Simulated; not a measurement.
# Ag2Te4In2, a composed functional: a self-consistent calculation at fixed positions

Program: an electronic-structure code (development build), plane waves with its own PAW datasets. The cell is a known structure type with other elements put in, at an estimated volume. It was generated, and needn't be a real material.

## Input

Lengths are in Å, energies in eV and positions fractional. Keys for the starting density, mixing and convergence are left out.

```yaml
crystal:
  lattice:
    - [0.0, 6.358638, 0.0]
    - [6.358638, 0.0, 0.0]
    - [3.179319, 3.179319, -6.037066]
  atoms:
    - { symbol: Ag, position: [0.0, 0.0, 0.0] }
    - { symbol: Ag, position: [0.75, 0.25, 0.5] }
    - { symbol: Te, position: [0.375, 0.385, 0.75] }
    - { symbol: Te, position: [0.615, 0.125, 0.25] }
    - { symbol: Te, position: [0.875, 0.865, 0.75] }
    - { symbol: Te, position: [0.135, 0.625, 0.25] }
    - { symbol: In, position: [0.5, 0.5, 0.0] }
    - { symbol: In, position: [0.25, 0.75, 0.5] }
kpoints:
  mp_grid: { grid: [3, 3, 3], shift: [0.0, 0.0, 0.0] }
magnetization:
  spin_polarized: false
scf:
  occupations: { method: fermi_dirac }
  lower_state_search: "off"
hamiltonian:
  pseudopotentials: { kind: paw }
  xc: { exchange: r2scan, correlation: pbesol }
basis:
  ecutwfc: 500
```

## Result

- Free energy: -54486.5048 eV per cell, -6810.8131 eV per atom (its zero depends on the PAW datasets)
- Energy extrapolated to zero smearing: -54486.5047 eV per cell
- Valence electrons: 128
- k-points at the start of the run: 6
- Spin: not polarised

Electrons near each atom are the smooth valence density's integral over a sphere (radii in Å: Ag 1.40, Te 1.40, In 1.40). The spheres may overlap, only waves up to 11 Å⁻¹ are summed, and the values aren't ionic charges.

| Atom | Electrons |
|---|---|
| Ag 1 | 18.11 |
| Ag 2 | 18.11 |
| Te 3 | 14.29 |
| Te 4 | 14.29 |
| Te 5 | 14.29 |
| Te 6 | 14.29 |
| In 7 | 11.59 |
| In 8 | 11.59 |

Long-wave Fourier components of the smooth valence density, as its integral over the cell times exp(-iG·r), in electrons:

| h k l | d, Å | Re | Im |
|---|---|---|---|
| 0 1 0 | 5.626 | 4.80 | -4.80 |
| 0 1 1 | 5.626 | 4.80 | 4.80 |
| 1 0 0 | 5.626 | 4.80 | 4.80 |
| 1 0 1 | 5.626 | 4.80 | -4.80 |
| 1 1 0 | 3.606 | 45.7 | 43.4 |
| 1 1 2 | 3.606 | 45.7 | -43.4 |
| 1 -1 1 | 3.606 | 45.7 | 43.4 |
| 1 -1 -1 | 3.606 | 45.7 | -43.4 |
| 0 1 2 | 3.401 | 6.42 | -6.42 |
| 0 1 -1 | 3.401 | 6.42 | 6.42 |
| 1 0 2 | 3.401 | 6.42 | 6.42 |
| 1 0 -1 | 3.401 | 6.42 | -6.42 |
| 0 2 1 | 3.179 | 2.81 | 0.00 |
| 2 0 1 | 3.179 | 2.81 | 0.00 |

This state isn't known to be the ground state.
